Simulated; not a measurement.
# Br2Rb2Cl8, r2SCAN: a self-consistent calculation at fixed positions

Program: an electronic-structure code (development build), plane waves with its own PAW datasets. The cell is a known structure type with other elements put in, at an estimated volume. It was generated, and needn't be a real material.

## Input

Lengths are in Å, energies in eV and positions fractional. Keys for the starting density, mixing and convergence are left out.

```yaml
crystal:
  lattice:
    - [0.0, 7.079862, 0.0]
    - [7.079862, 0.0, 0.0]
    - [3.539931, 3.539931, -6.413125]
  atoms:
    - { symbol: Br, position: [0.5, 0.0, 0.0] }
    - { symbol: Br, position: [0.0, 0.5, 0.0] }
    - { symbol: Rb, position: [0.75, 0.75, 0.5] }
    - { symbol: Rb, position: [0.25, 0.25, 0.5] }
    - { symbol: Cl, position: [0.53397, 0.03397, 0.24222] }
    - { symbol: Cl, position: [0.03397, 0.22381, 0.24222] }
    - { symbol: Cl, position: [0.22381, 0.72381, 0.24222] }
    - { symbol: Cl, position: [0.72381, 0.53397, 0.24222] }
    - { symbol: Cl, position: [0.96603, 0.77619, 0.75778] }
    - { symbol: Cl, position: [0.46603, 0.96603, 0.75778] }
    - { symbol: Cl, position: [0.27619, 0.46603, 0.75778] }
    - { symbol: Cl, position: [0.77619, 0.27619, 0.75778] }
kpoints:
  mp_grid: { grid: [3, 3, 3], shift: [0.0, 0.0, 0.0] }
magnetization:
  spin_polarized: false
scf:
  occupations: { method: fermi_dirac }
  lower_state_search: "off"
hamiltonian:
  pseudopotentials: { kind: paw }
  xc: r2scan
total_charge: -1
basis:
  ecutwfc: 500
```

## Result

- Free energy: -20811.2364 eV per cell, -1734.2697 eV per atom (its zero depends on the PAW datasets)
- Energy extrapolated to zero smearing: -20811.1256 eV per cell
- Valence electrons: 89
- k-points at the start of the run: 6
- Spin: not polarised

Electrons near each atom are the smooth valence density's integral over a sphere (radii in Å: Br 1.40, Rb 1.40, Cl 1.28). The spheres may overlap, only waves up to 11 Å⁻¹ are summed, and the values aren't ionic charges.

| Atom | Electrons |
|---|---|
| Br 1 | 6.65 |
| Br 2 | 6.65 |
| Rb 3 | 7.52 |
| Rb 4 | 7.52 |
| Cl 5 | 6.35 |
| Cl 6 | 6.35 |
| Cl 7 | 6.35 |
| Cl 8 | 6.35 |
| Cl 9 | 6.35 |
| Cl 10 | 6.35 |
| Cl 11 | 6.35 |
| Cl 12 | 6.35 |

Long-wave Fourier components of the smooth valence density, as its integral over the cell times exp(-iG·r), in electrons:

| h k l | d, Å | Re | Im |
|---|---|---|---|
| 0 0 1 | 6.413 | -1.13 | 0.00 |
| 1 1 1 | 5.006 | -10.6 | 0.00 |
| 1 -1 0 | 5.006 | -10.6 | 0.00 |
| 1 1 0 | 3.946 | -19.4 | 0.00 |
| 1 1 2 | 3.946 | -19.4 | 0.00 |
| 1 -1 1 | 3.946 | -19.4 | 0.00 |
| 1 -1 -1 | 3.946 | -19.4 | 0.00 |
| 0 2 1 | 3.540 | 4.22 | 0.00 |
| 2 0 1 | 3.540 | 4.22 | 0.00 |
| 0 0 2 | 3.207 | -15.5 | 0.00 |
| 0 2 0 | 3.099 | -3.85 | 0.00 |
| 0 2 2 | 3.099 | -3.85 | 0.00 |
| 2 0 0 | 3.099 | -3.85 | 0.00 |
| 2 0 2 | 3.099 | -3.85 | 0.00 |

This state isn't known to be the ground state.
